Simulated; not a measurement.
# NaBeH3, r2SCAN: a self-consistent calculation at fixed positions

Program: an electronic-structure code (development build), plane waves with its own PAW datasets. The cell matches entry 4343940 of the Crystallography Open Database, at 1.044 times its volume per atom.

## Input

Lengths are in Å, energies in eV and positions fractional. Keys for the starting density, mixing and convergence are left out.

```yaml
crystal:
  lattice:
    - [3.313772, 0.0, 0.0]
    - [0.0, 3.313772, 0.0]
    - [0.0, 0.0, 3.313772]
  atoms:
    - { symbol: Na, position: [0.5, 0.5, 0.5] }
    - { symbol: Be, position: [0.0, 0.0, 0.0] }
    - { symbol: H, position: [0.0, 0.0, 0.5] }
    - { symbol: H, position: [0.5, 0.0, 0.0] }
    - { symbol: H, position: [0.0, 0.5, 0.0] }
kpoints:
  mp_grid: { grid: [5, 5, 5], shift: [0.5, 0.5, 0.5] }
magnetization:
  spin_polarized: false
scf:
  occupations: { method: fermi_dirac }
  lower_state_search: "off"
hamiltonian:
  pseudopotentials: { kind: paw }
  xc: r2scan
basis:
  ecutwfc: 500
```

## Result

- Free energy: -1630.3771 eV per cell, -326.0754 eV per atom (its zero depends on the PAW datasets)
- Energy extrapolated to zero smearing: -1630.3771 eV per cell
- Valence electrons: 14
- k-points at the start of the run: 10
- Spin: not polarised

Electrons near each atom are the smooth valence density's integral over a sphere (radii in Å: Na 1.40, Be 1.31, H 0.66). The spheres may overlap, only waves up to 11 Å⁻¹ are summed, and the values aren't ionic charges.

| Atom | Electrons |
|---|---|
| Na 1 | 8.43 |
| Be 2 | 2.11 |
| H 3 | 0.72 |
| H 4 | 0.72 |
| H 5 | 0.72 |

Long-wave Fourier components of the smooth valence density, as its integral over the cell times exp(-iG·r), in electrons:

| h k l | d, Å | Re | Im |
|---|---|---|---|
| 0 0 1 | 3.314 | -5.46 | 0.00 |
| 0 1 0 | 3.314 | -5.46 | 0.00 |
| 1 0 0 | 3.314 | -5.46 | 0.00 |
| 0 1 1 | 2.343 | 5.46 | 0.00 |
| 0 1 -1 | 2.343 | 5.46 | 0.00 |
| 1 0 1 | 2.343 | 5.46 | 0.00 |
| 1 0 -1 | 2.343 | 5.46 | 0.00 |
| 1 1 0 | 2.343 | 5.46 | 0.00 |
| 1 -1 0 | 2.343 | 5.46 | 0.00 |
| 1 1 1 | 1.913 | -6.56 | 0.00 |
| 1 1 -1 | 1.913 | -6.56 | 0.00 |
| 1 -1 1 | 1.913 | -6.56 | 0.00 |
| 1 -1 -1 | 1.913 | -6.56 | 0.00 |
| 0 0 2 | 1.657 | 5.53 | 0.00 |

This state isn't known to be the ground state.
